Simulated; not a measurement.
# Cs2Cl2, PBE: a self-consistent calculation at fixed positions

Program: an electronic-structure code (development build), plane waves with its own PAW datasets. The cell is strained, with displaced atoms. It was generated, and needn't be a real material.

## Input

Lengths are in Å, energies in eV and positions fractional. Keys for the starting density, mixing and convergence are left out.

```yaml
crystal:
  lattice:
    - [8.337345, 0.007964, 0.00168]
    - [0.003982, 4.159764, 0.017831]
    - [0.00084, 0.017831, 4.141353]
  atoms:
    - { symbol: Cs, position: [0.025073, 0.027103, 0.026377] }
    - { symbol: Cs, position: [0.482603, 0.004084, 0.89052] }
    - { symbol: Cl, position: [0.279958, 0.445015, 0.462285] }
    - { symbol: Cl, position: [0.761667, 0.510192, 0.390229] }
kpoints:
  mp_grid: { grid: [2, 4, 4], shift: [0.0, 0.0, 0.0] }
magnetization:
  spin_polarized: false
scf:
  occupations: { method: fermi_dirac }
  lower_state_search: "off"
hamiltonian:
  pseudopotentials: { kind: paw }
  xc: pbe
basis:
  ecutwfc: 420
```

## Result

- Free energy: -13507.9575 eV per cell, -3376.9894 eV per atom (its zero depends on the PAW datasets)
- Energy extrapolated to zero smearing: -13507.9575 eV per cell
- Valence electrons: 32
- k-points at the start of the run: 20
- Spin: not polarised

Electrons near each atom are the smooth valence density's integral over a sphere (radii in Å: Cs 1.40, Cl 1.28). The spheres may overlap, only waves up to 11 Å⁻¹ are summed, and the values aren't ionic charges.

| Atom | Electrons |
|---|---|
| Cs 1 | 6.70 |
| Cs 2 | 6.71 |
| Cl 3 | 6.24 |
| Cl 4 | 6.20 |

Long-wave Fourier components of the smooth valence density, as its integral over the cell times exp(-iG·r), in electrons:

| h k l | d, Å | Re | Im |
|---|---|---|---|
| 1 0 0 | 8.337 | -0.81 | -1.86 |
| 2 0 0 | 4.169 | -0.34 | 2.15 |
| 0 1 0 | 4.160 | -0.14 | -2.34 |
| 0 0 1 | 4.141 | -0.24 | -2.12 |
| 1 1 0 | 3.725 | -1.60 | -1.78 |
| 1 -1 0 | 3.719 | 2.34 | -1.18 |
| 1 0 1 | 3.709 | 3.50 | -3.58 |
| 1 0 -1 | 3.708 | -0.62 | 3.21 |
| 0 1 1 | 2.947 | 10.7 | 4.77 |
| 2 1 0 | 2.947 | 12.2 | -1.62 |
| 2 -1 0 | 2.942 | 11.7 | -2.32 |
| 2 0 1 | 2.938 | 10.7 | 2.22 |
| 2 0 -1 | 2.937 | 10.5 | -6.27 |
| 0 1 -1 | 2.922 | 10.9 | -3.82 |

This state isn't known to be the ground state.
